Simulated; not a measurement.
# O8Ag6, PBE: a self-consistent calculation at fixed positions

Program: an electronic-structure code (development build), plane waves with its own PAW datasets. The cell matches entry 1510025 of the Crystallography Open Database, at 1.030 times its volume per atom.

## Input

Lengths are in Å, energies in eV and positions fractional. Keys for the starting density, mixing and convergence are left out.

```yaml
crystal:
  lattice:
    - [3.61476921, 0.0, 0.0]
    - [0.0, 9.30070511, 0.0]
    - [-1.59357111, 0.0, 5.50844485]
  atoms:
    - { symbol: O, position: [0.9634, 0.1881, 0.1756] }
    - { symbol: O, position: [0.0366, 0.6881, 0.3244] }
    - { symbol: O, position: [0.0366, 0.8119, 0.8244] }
    - { symbol: O, position: [0.9634, 0.3119, 0.6756] }
    - { symbol: Ag, position: [0.7151, 0.358, 0.9519] }
    - { symbol: Ag, position: [0.2849, 0.858, 0.5481] }
    - { symbol: Ag, position: [0.2849, 0.642, 0.0481] }
    - { symbol: Ag, position: [0.7151, 0.142, 0.4519] }
    - { symbol: O, position: [0.5121, 0.4501, 0.2264] }
    - { symbol: O, position: [0.4879, 0.9501, 0.2736] }
    - { symbol: O, position: [0.4879, 0.5499, 0.7736] }
    - { symbol: O, position: [0.5121, 0.0499, 0.7264] }
    - { symbol: Ag, position: [0.0, 0.0, 0.0] }
    - { symbol: Ag, position: [0.0, 0.5, 0.5] }
kpoints:
  mp_grid: { grid: [5, 2, 3], shift: [0.0, 0.5, 0.5] }
magnetization:
  spin_polarized: true
scf:
  occupations: { method: fermi_dirac }
hamiltonian:
  pseudopotentials: { kind: paw }
  xc: pbe
basis:
  ecutwfc: 420
```

## Result

- Free energy: -50063.4574 eV per cell, -3575.9612 eV per atom (its zero depends on the PAW datasets)
- Energy extrapolated to zero smearing: -50063.3342 eV per cell
- Valence electrons: 162
- k-points at the start of the run: 8
- Spin: collinear, with every site's spin moment under 0.01 μB

Electrons near each atom are the smooth valence density's integral over a sphere (radii in Å: O 0.95, Ag 1.40). The spheres may overlap, only waves up to 11 Å⁻¹ are summed, and the values aren't ionic charges.

| Atom | Electrons |
|---|---|
| O 1 | 5.56 |
| O 2 | 5.56 |
| O 3 | 5.56 |
| O 4 | 5.56 |
| Ag 5 | 18.20 |
| Ag 6 | 18.20 |
| Ag 7 | 18.20 |
| Ag 8 | 18.20 |
| O 9 | 5.54 |
| O 10 | 5.54 |
| O 11 | 5.54 |
| O 12 | 5.54 |
| Ag 13 | 18.30 |
| Ag 14 | 18.30 |

Long-wave Fourier components of the smooth valence density, as its integral over the cell times exp(-iG·r), in electrons:

| h k l | d, Å | Re | Im |
|---|---|---|---|
| 0 1 1 | 4.740 | -5.63 | 0.00 |
| 0 1 -1 | 4.740 | -5.63 | 0.00 |
| 0 2 0 | 4.650 | 20.0 | 0.00 |
| 0 2 1 | 3.553 | -17.0 | 0.00 |
| 0 2 -1 | 3.553 | 17.0 | 0.00 |
| 1 0 0 | 3.472 | 15.0 | 0.00 |
| 1 1 0 | 3.253 | 44.2 | 0.00 |
| 1 -1 0 | 3.253 | -44.2 | 0.00 |
| 1 1 -1 | 3.188 | 28.7 | 0.00 |
| 1 -1 -1 | 3.188 | 28.7 | 0.00 |
| 1 2 0 | 2.782 | 0.90 | 0.00 |
| 1 -2 0 | 2.782 | 0.90 | 0.00 |
| 0 0 2 | 2.754 | 36.3 | 0.00 |
| 1 2 -1 | 2.741 | -24.9 | 0.00 |

This state isn't known to be the ground state.
